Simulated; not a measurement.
# Sn3Re3Ho3, r2SCAN: a self-consistent calculation at fixed positions

Program: an electronic-structure code (development build), plane waves with its own PAW datasets. The cell is a known structure type with other elements put in, at an estimated volume. It was generated, and needn't be a real material.

## Input

Lengths are in Å, energies in eV and positions fractional. Keys for the starting density, mixing and convergence are left out.

```yaml
crystal:
  lattice:
    - [3.833146, 6.639203, 0.0]
    - [-3.833146, 6.639203, 0.0]
    - [0.0, 0.0, 3.831622]
  atoms:
    - { symbol: Sn, position: [0.73784, 0.26216, 0.5] }
    - { symbol: Sn, position: [0.26216, 0.0, 0.5] }
    - { symbol: Sn, position: [0.0, 0.73784, 0.5] }
    - { symbol: Re, position: [0.0, 0.0, 0.0] }
    - { symbol: Ho, position: [0.40395, 0.59605, 0.0] }
    - { symbol: Ho, position: [0.59605, 0.0, 0.0] }
    - { symbol: Ho, position: [0.0, 0.40395, 0.0] }
    - { symbol: Re, position: [0.3333, 0.3334, 0.5] }
    - { symbol: Re, position: [0.6667, 0.6666, 0.5] }
kpoints:
  mp_grid: { grid: [3, 3, 5], shift: [0.0, 0.0, 0.5] }
magnetization:
  spin_polarized: false
scf:
  occupations: { method: gaussian, width: 0.0109 }
hamiltonian:
  pseudopotentials: { kind: paw }
  xc: r2scan
basis:
  ecutwfc: 500
```

## Result

- Free energy: -84740.8673 eV per cell, -9415.6519 eV per atom (its zero depends on the PAW datasets)
- Energy extrapolated to zero smearing: -84740.8654 eV per cell
- Valence electrons: 150
- k-points at the start of the run: 23 (the crystal's symmetry wasn't imposed)
- Spin: not polarised

Electrons near each atom are the smooth valence density's integral over a sphere (radii in Å: Sn 1.40, Re 1.40, Ho 1.40). The spheres may overlap, only waves up to 11 Å⁻¹ are summed, and the values aren't ionic charges.

| Atom | Electrons |
|---|---|
| Sn 1 | 12.44 |
| Sn 2 | 12.44 |
| Sn 3 | 12.44 |
| Re 4 | 13.71 |
| Ho 5 | 18.99 |
| Ho 6 | 18.99 |
| Ho 7 | 18.99 |
| Re 8 | 13.57 |
| Re 9 | 13.57 |

Long-wave Fourier components of the smooth valence density, as its integral over the cell times exp(-iG·r), in electrons:

| h k l | d, Å | Re | Im |
|---|---|---|---|
| 0 1 0 | 6.639 | -1.81 | 0.00 |
| 1 0 0 | 6.639 | -1.79 | 0.00 |
| 1 1 0 | 6.639 | -1.79 | 0.00 |
| 1 -1 0 | 3.833 | -0.45 | 11.4 |
| 1 2 0 | 3.833 | -0.45 | 11.4 |
| 2 1 0 | 3.833 | -0.41 | -11.4 |
| 0 0 1 | 3.832 | 7.31 | 0.00 |
| 0 2 0 | 3.320 | 16.0 | 0.00 |
| 2 0 0 | 3.320 | 16.0 | 0.01 |
| 2 2 0 | 3.320 | 16.0 | 0.01 |
| 0 1 1 | 3.319 | 1.54 | 0.00 |
| 0 1 -1 | 3.319 | 1.54 | 0.00 |
| 1 0 1 | 3.319 | 1.54 | 0.00 |
| 1 0 -1 | 3.319 | 1.55 | 0.00 |

This state isn't known to be the ground state.
